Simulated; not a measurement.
# In5CoHoLiGeP2, r2SCAN: a self-consistent calculation at fixed positions

Program: an electronic-structure code (development build), plane waves with its own PAW datasets. The cell is a stack of two films. It was generated, and needn't be a real material.

## Input

Lengths are in Å, energies in eV and positions fractional. Keys for the starting density, mixing and convergence are left out.

```yaml
crystal:
  lattice:
    - [4.423772, 0.067482, 0.044132]
    - [0.067482, 4.366808, -0.027469]
    - [0.108123, -0.067299, 11.461794]
  atoms:
    - { symbol: In, position: [0.491465, 0.530223, 0.121444] }
    - { symbol: In, position: [0.02687, 0.003117, 0.10051] }
    - { symbol: In, position: [0.504807, 0.489741, 0.389016] }
    - { symbol: In, position: [0.025, 0.044631, 0.374567] }
    - { symbol: Co, position: [0.447839, 0.031661, 0.263432] }
    - { symbol: In, position: [0.976319, 0.534856, 0.605509] }
    - { symbol: Ho, position: [0.470759, 0.053352, 0.59497] }
    - { symbol: Li, position: [0.41692, 0.362431, 0.778219] }
    - { symbol: Ge, position: [0.911188, 0.891196, 0.789082] }
    - { symbol: P, position: [0.416871, 0.880673, 0.920518] }
    - { symbol: P, position: [0.896333, 0.366755, 0.911754] }
kpoints:
  mp_grid: { grid: [4, 4, 2], shift: [0.0, 0.5, 0.0] }
magnetization:
  spin_polarized: false
scf:
  occupations: { method: gaussian, width: 0.1157 }
  lower_state_search: standard
hamiltonian:
  pseudopotentials: { kind: paw }
  xc: r2scan
basis:
  ecutwfc: 500
```

## Result

- Free energy: -50542.9174 eV per cell, -4594.8107 eV per atom (its zero depends on the PAW datasets)
- Energy extrapolated to zero smearing: -50542.8328 eV per cell
- Valence electrons: 130
- k-points at the start of the run: 16
- Spin: not polarised

Electrons near each atom are the smooth valence density's integral over a sphere (radii in Å: In 1.40, Co 1.39, Ho 1.40, Li 1.40, Ge 1.40, P 1.39). The spheres may overlap, only waves up to 11 Å⁻¹ are summed, and the values aren't ionic charges.

| Atom | Electrons |
|---|---|
| In 1 | 11.46 |
| In 2 | 11.51 |
| In 3 | 11.60 |
| In 4 | 11.66 |
| Co 5 | 16.89 |
| In 6 | 11.64 |
| Ho 7 | 19.01 |
| Li 8 | 2.85 |
| Ge 9 | 12.96 |
| P 10 | 4.31 |
| P 11 | 4.32 |

Long-wave Fourier components of the smooth valence density, as its integral over the cell times exp(-iG·r), in electrons:

| h k l | d, Å | Re | Im |
|---|---|---|---|
| 0 0 1 | 11.460 | -15.3 | -9.62 |
| 0 0 2 | 5.730 | -9.87 | -11.2 |
| 1 0 0 | 4.422 | -13.3 | -4.48 |
| 0 1 0 | 4.365 | 27.9 | -2.61 |
| 1 0 1 | 4.153 | -1.01 | 20.8 |
| 1 0 -1 | 4.098 | 20.9 | -16.0 |
| 0 1 -1 | 4.096 | 4.63 | 11.6 |
| 0 1 1 | 4.062 | -9.93 | 3.91 |
| 0 0 3 | 3.820 | 4.28 | 3.17 |
| 1 0 2 | 3.534 | -0.38 | 6.54 |
| 0 1 -2 | 3.494 | -14.7 | -3.93 |
| 1 0 -2 | 3.468 | 7.25 | -7.89 |
| 0 1 2 | 3.451 | -15.3 | -2.32 |
| 1 1 0 | 3.155 | -1.10 | 2.81 |

This state isn't known to be the ground state.
